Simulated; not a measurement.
# Co3LuB2, r2SCAN with spin-orbit coupling: a self-consistent calculation at fixed positions

Program: an electronic-structure code (development build), plane waves with its own PAW datasets. The cell is a known structure type with other elements put in, then strained and with its atoms displaced. It was generated, and needn't be a real material.

## Input

Lengths are in Å, energies in eV and positions fractional. Keys for the starting density, mixing and convergence are left out.

```yaml
crystal:
  lattice:
    - [2.580349, 4.537656, -0.007207]
    - [-2.712178, 4.613768, 0.059164]
    - [-0.036804, 0.016634, 2.957629]
  atoms:
    - { symbol: Co, position: [0.495539, 0.514342, 0.490439] }
    - { symbol: Co, position: [0.498245, 0.992866, 0.486942] }
    - { symbol: Co, position: [0.000371, 0.499735, 0.48361] }
    - { symbol: Lu, position: [0.998066, 0.002487, 0.985913] }
    - { symbol: B, position: [0.328942, 0.328753, 0.997875] }
    - { symbol: B, position: [0.667513, 0.661113, 0.007437] }
kpoints:
  mp_grid: { grid: [4, 4, 6], shift: [0.0, 0.0, 0.0] }
magnetization:
  noncollinear: true
  spin_orbit: true
scf:
  occupations: { method: fermi_dirac, width: 0.1171 }
hamiltonian:
  pseudopotentials: { kind: paw_fr }
  xc: r2scan
basis:
  ecutwfc: 500
```

## Result

- Free energy: -30424.2331 eV per cell, -5070.7055 eV per atom (its zero depends on the PAW datasets)
- Energy extrapolated to zero smearing: -30424.1606 eV per cell
- Valence electrons: 82
- k-points at the start of the run: 52
- Spin: spinor wavefunctions, with every site's spin moment under 0.01 μB

Electrons near each atom are the smooth valence density's integral over a sphere (radii in Å: Co 1.39, Lu 1.40, B 1.15). The spheres may overlap, only waves up to 11 Å⁻¹ are summed, and the values aren't ionic charges.

| Atom | Electrons |
|---|---|
| Co 1 | 17.09 |
| Co 2 | 17.06 |
| Co 3 | 17.14 |
| Lu 4 | 22.91 |
| B 5 | 2.81 |
| B 6 | 2.92 |

Long-wave Fourier components of the smooth valence density, as its integral over the cell times exp(-iG·r), in electrons:

| h k l | d, Å | Re | Im |
|---|---|---|---|
| 0 1 0 | 4.637 | 3.86 | 1.59 |
| 1 1 0 | 4.574 | 3.76 | -1.92 |
| 1 0 0 | 4.524 | 3.87 | -0.39 |
| 0 0 1 | 2.957 | -17.9 | -1.65 |
| 1 2 0 | 2.675 | 6.41 | 0.50 |
| 1 -1 0 | 2.645 | 6.04 | 2.22 |
| 2 1 0 | 2.610 | 5.99 | 1.48 |
| 0 1 1 | 2.524 | 25.8 | 0.52 |
| 1 1 1 | 2.495 | 25.3 | 4.02 |
| 1 0 -1 | 2.493 | 25.5 | -1.16 |
| 1 1 -1 | 2.471 | 25.4 | -1.55 |
| 0 1 -1 | 2.463 | 25.0 | -4.02 |
| 1 0 1 | 2.457 | 25.3 | 2.44 |
| 0 2 0 | 2.318 | 45.5 | -1.44 |

A later search on this cell and these settings reached a state 26 meV per atom lower, so the state above isn't the ground state.
